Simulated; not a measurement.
# COH3, a composed functional: a self-consistent calculation at fixed positions

Program: an electronic-structure code (development build), plane waves with its own PAW datasets. The system is an isolated atom, molecule or cluster in a periodic box.

## Input

Lengths are in Å, energies in eV and positions fractional. Keys for the starting density, mixing and convergence are left out.

```yaml
crystal:
  lattice:
    - [11.17356, 0.0, 0.0]
    - [0.0, 11.714267, 0.0]
    - [0.0, 0.0, 12.192446]
  atoms:
    - { symbol: C, position: [0.511696386, 0.458996511, 0.483001949], spin: 1.0 }
    - { symbol: O, position: [0.449881847, 0.566178643, 0.504615244] }
    - { symbol: H, position: [0.572786691, 0.473575132, 0.417795736] }
    - { symbol: H, position: [0.559306114, 0.433821357, 0.557298716] }
    - { symbol: H, position: [0.427213309, 0.561784804, 0.582204264] }
kpoints:
  mp_grid: { grid: [1, 1, 1], shift: [0.0, 0.0, 0.0] }
magnetization:
  spin_polarized: true
scf:
  occupations: { method: fermi_dirac }
hamiltonian:
  pseudopotentials: { kind: paw }
  xc: { exchange: r2scan, correlation: pbe }
basis:
  ecutwfc: 500
```

## Result

- Free energy: -866.0130 eV per cell, -173.2026 eV per atom (its zero depends on the PAW datasets)
- Energy extrapolated to zero smearing: -866.0130 eV per cell
- Valence electrons: 13
- k-points at the start of the run: 1
- Spin: collinear
- Total spin moment of the cell: about 1.0 μB

Electrons near each atom are the smooth valence density's integral over a sphere (radii in Å: C 1.06, O 0.95, H 0.66). The spheres may overlap, only waves up to 11 Å⁻¹ are summed, and the values aren't ionic charges. The spin moments are the program's own, from other spheres that don't overlap.

| Atom | Electrons | Spin moment, μB |
|---|---|---|
| C 1 | 4.32 | 0.16 |
| O 2 | 5.92 | 0.07 |
| H 3 | 0.92 | 0.00 |
| H 4 | 0.89 | 0.01 |
| H 5 | 1.03 | 0.00 |

Long-wave Fourier components of the smooth valence density, as its integral over the cell times exp(-iG·r), in electrons:

| h k l | d, Å | Re | Im |
|---|---|---|---|
| 0 0 1 | 12.192 | -12.4 | -0.04 |
| 0 1 0 | 11.714 | -11.8 | 1.24 |
| 1 0 0 | 11.174 | -12.0 | -1.24 |
| 0 1 1 | 8.447 | 11.0 | -1.17 |
| 0 1 -1 | 8.447 | 11.5 | -1.32 |
| 1 0 1 | 8.238 | 11.7 | 1.29 |
| 1 0 -1 | 8.238 | 11.2 | 1.20 |
| 1 1 0 | 8.085 | 12.0 | -0.05 |
| 1 -1 0 | 8.085 | 9.79 | 2.18 |
| 1 1 1 | 6.738 | -11.5 | 0.04 |
| 1 1 -1 | 6.738 | -11.4 | 0.05 |
| 1 -1 1 | 6.738 | -9.82 | -2.35 |
| 1 -1 -1 | 6.738 | -8.83 | -2.05 |
| 0 0 2 | 6.096 | 10.7 | 0.03 |

This state isn't known to be the ground state.
